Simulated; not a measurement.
# In2Lu6N2, PBE: a self-consistent calculation at fixed positions

Program: an electronic-structure code (development build), plane waves with its own PAW datasets. The cell is strained, with displaced atoms. It was generated, and needn't be a real material.

## Input

Lengths are in Å, energies in eV and positions fractional. Keys for the starting density, mixing and convergence are left out.

```yaml
crystal:
  lattice:
    - [4.865413, 0.122676, -4.919362]
    - [0.015578, 4.80925, -0.107097]
    - [4.6323, -0.091519, 4.686248]
  atoms:
    - { symbol: In, position: [0.982565, 0.946904, 0.995242] }
    - { symbol: In, position: [0.525756, 0.019964, 0.521448] }
    - { symbol: Lu, position: [0.297886, 0.449984, 0.254815] }
    - { symbol: Lu, position: [0.724671, 0.497974, 0.730541] }
    - { symbol: Lu, position: [0.234928, 0.512361, 0.717324] }
    - { symbol: Lu, position: [0.749067, 0.474481, 0.276629] }
    - { symbol: Lu, position: [0.002962, 0.987968, 0.534163] }
    - { symbol: Lu, position: [0.517321, 0.980779, 0.006621] }
    - { symbol: "N", position: [0.974279, 0.52558, 0.494876] }
    - { symbol: "N", position: [0.549258, 0.474618, 0.959101] }
kpoints:
  mp_grid: { grid: [3, 4, 3], shift: [0.5, 0.0, 0.5] }
magnetization:
  spin_polarized: false
scf:
  occupations: { method: fermi_dirac }
  lower_state_search: "off"
hamiltonian:
  pseudopotentials: { kind: paw }
  xc: pbe
basis:
  ecutwfc: 420
```

## Result

- Free energy: -100364.8157 eV per cell, -10036.4816 eV per atom (its zero depends on the PAW datasets)
- Energy extrapolated to zero smearing: -100364.7343 eV per cell
- Valence electrons: 186
- k-points at the start of the run: 19
- Spin: not polarised

Electrons near each atom are the smooth valence density's integral over a sphere (radii in Å: In 1.40, Lu 1.40, N 1.02). The spheres may overlap, only waves up to 11 Å⁻¹ are summed, and the values aren't ionic charges.

| Atom | Electrons |
|---|---|
| In 1 | 11.51 |
| In 2 | 11.61 |
| Lu 3 | 22.86 |
| Lu 4 | 23.33 |
| Lu 5 | 22.95 |
| Lu 6 | 23.06 |
| Lu 7 | 22.97 |
| Lu 8 | 22.90 |
| N 9 | 4.91 |
| N 10 | 4.90 |

Long-wave Fourier components of the smooth valence density, as its integral over the cell times exp(-iG·r), in electrons:

| h k l | d, Å | Re | Im |
|---|---|---|---|
| 1 0 0 | 6.915 | -8.01 | 8.26 |
| 0 0 1 | 6.587 | -11.4 | 6.52 |
| 0 1 0 | 4.806 | -29.6 | -2.29 |
| 1 0 -1 | 4.795 | -29.3 | -6.56 |
| 1 0 1 | 4.745 | -29.0 | 9.67 |
| 1 1 0 | 4.014 | 5.50 | 7.45 |
| 0 1 -1 | 3.933 | 20.7 | 1.23 |
| 1 -1 0 | 3.882 | 7.73 | -5.82 |
| 0 1 1 | 3.833 | -0.08 | 7.15 |
| 1 1 -1 | 3.472 | -14.1 | -4.63 |
| 2 0 0 | 3.458 | -9.85 | -5.62 |
| 1 1 1 | 3.385 | -14.1 | 5.32 |
| 1 -1 1 | 3.368 | -13.5 | 0.89 |
| 1 -1 -1 | 3.321 | -10.2 | 7.75 |

This state isn't known to be the ground state.
